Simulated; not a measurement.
# NiFeF5, LDA: a self-consistent calculation at fixed positions

Program: an electronic-structure code (development build), plane waves with its own PAW datasets. The cell is a known structure type with other elements put in, at an estimated volume. It was generated, and needn't be a real material.

## Input

Lengths are in Å, energies in eV and positions fractional. Keys for the starting density, mixing and convergence are left out.

```yaml
crystal:
  lattice:
    - [0.0, 0.0, 3.48490925]
    - [3.63875925, -3.03829901, 1.74245512]
    - [3.63875925, 3.03829901, -1.74245512]
  atoms:
    - { symbol: Ni, position: [0.0, 0.0, 0.0], spin: 2, spin_axis: [1.0, 0.0, 0.0] }
    - { symbol: Fe, position: [0.0, 0.5, 0.5], spin: 4, spin_axis: [-0.5, 0.86602, 0.0] }
    - { symbol: F, position: [0.0, 0.742, 0.742] }
    - { symbol: F, position: [0.0, 0.258, 0.258] }
    - { symbol: F, position: [0.5, 0.5, 0.5] }
    - { symbol: F, position: [0.709, 0.791, 0.209] }
    - { symbol: F, position: [0.291, 0.209, 0.791] }
kpoints:
  mp_grid: { grid: [6, 4, 4], shift: [0.5, 0.5, 0.5] }
magnetization:
  noncollinear: true
  spin_orbit: false
scf:
  occupations: { method: fermi_dirac }
hamiltonian:
  pseudopotentials: { kind: paw }
  xc: lda
basis:
  ecutwfc: 420
```

## Result

- Free energy: -14159.8525 eV per cell, -2022.8361 eV per atom (its zero depends on the PAW datasets)
- Energy extrapolated to zero smearing: -14159.7723 eV per cell
- Valence electrons: 69
- k-points at the start of the run: 30
- Spin: spinor wavefunctions
- Total spin moment of the cell: about (1.0, 3.5, 0.0) μB

Electrons near each atom are the smooth valence density's integral over a sphere (radii in Å: Ni 1.38, Fe 1.40, F 0.96). The spheres may overlap, only waves up to 11 Å⁻¹ are summed, and the values aren't ionic charges. The spin moments are the program's own, under a smooth weight round each atom that overlaps its neighbours', so an atom can show some of a neighbour's spin and they needn't add up to the total.

| Atom | Electrons | Spin moment (x, y, z), μB |
|---|---|---|
| Ni 1 | 17.62 | 0.38, 1.31, 0.00 |
| Fe 2 | 18.67 | 0.49, 1.71, 0.00 |
| F 3 | 6.76 | 0.09, 0.30, 0.00 |
| F 4 | 6.76 | 0.09, 0.30, 0.00 |
| F 5 | 6.83 | 0.12, 0.41, 0.00 |
| F 6 | 6.73 | 0.07, 0.26, 0.00 |
| F 7 | 6.73 | 0.07, 0.26, 0.00 |

Long-wave Fourier components of the smooth valence density, as its integral over the cell times exp(-iG·r), in electrons:

| h k l | d, Å | Re | Im |
|---|---|---|---|
| 0 1 0 | 4.664 | -1.54 | 0.00 |
| 0 0 1 | 4.664 | -1.54 | 0.00 |
| 0 1 1 | 3.639 | 32.6 | 0.00 |
| 1 1 0 | 3.143 | -3.86 | 0.00 |
| 1 0 -1 | 3.143 | -3.86 | 0.00 |
| 0 1 -1 | 3.038 | 31.7 | 0.00 |
| 1 0 0 | 3.023 | 27.4 | 0.00 |
| 1 1 -1 | 3.023 | 27.4 | 0.00 |
| 0 2 0 | 2.332 | 8.79 | 0.00 |
| 0 0 2 | 2.332 | 8.79 | 0.00 |
| 1 2 0 | 2.325 | 5.29 | 0.00 |
| 1 -1 -1 | 2.325 | 5.29 | 0.00 |
| 1 1 1 | 2.325 | 5.29 | 0.00 |
| 1 0 -2 | 2.325 | 5.29 | 0.00 |

This state isn't known to be the ground state.
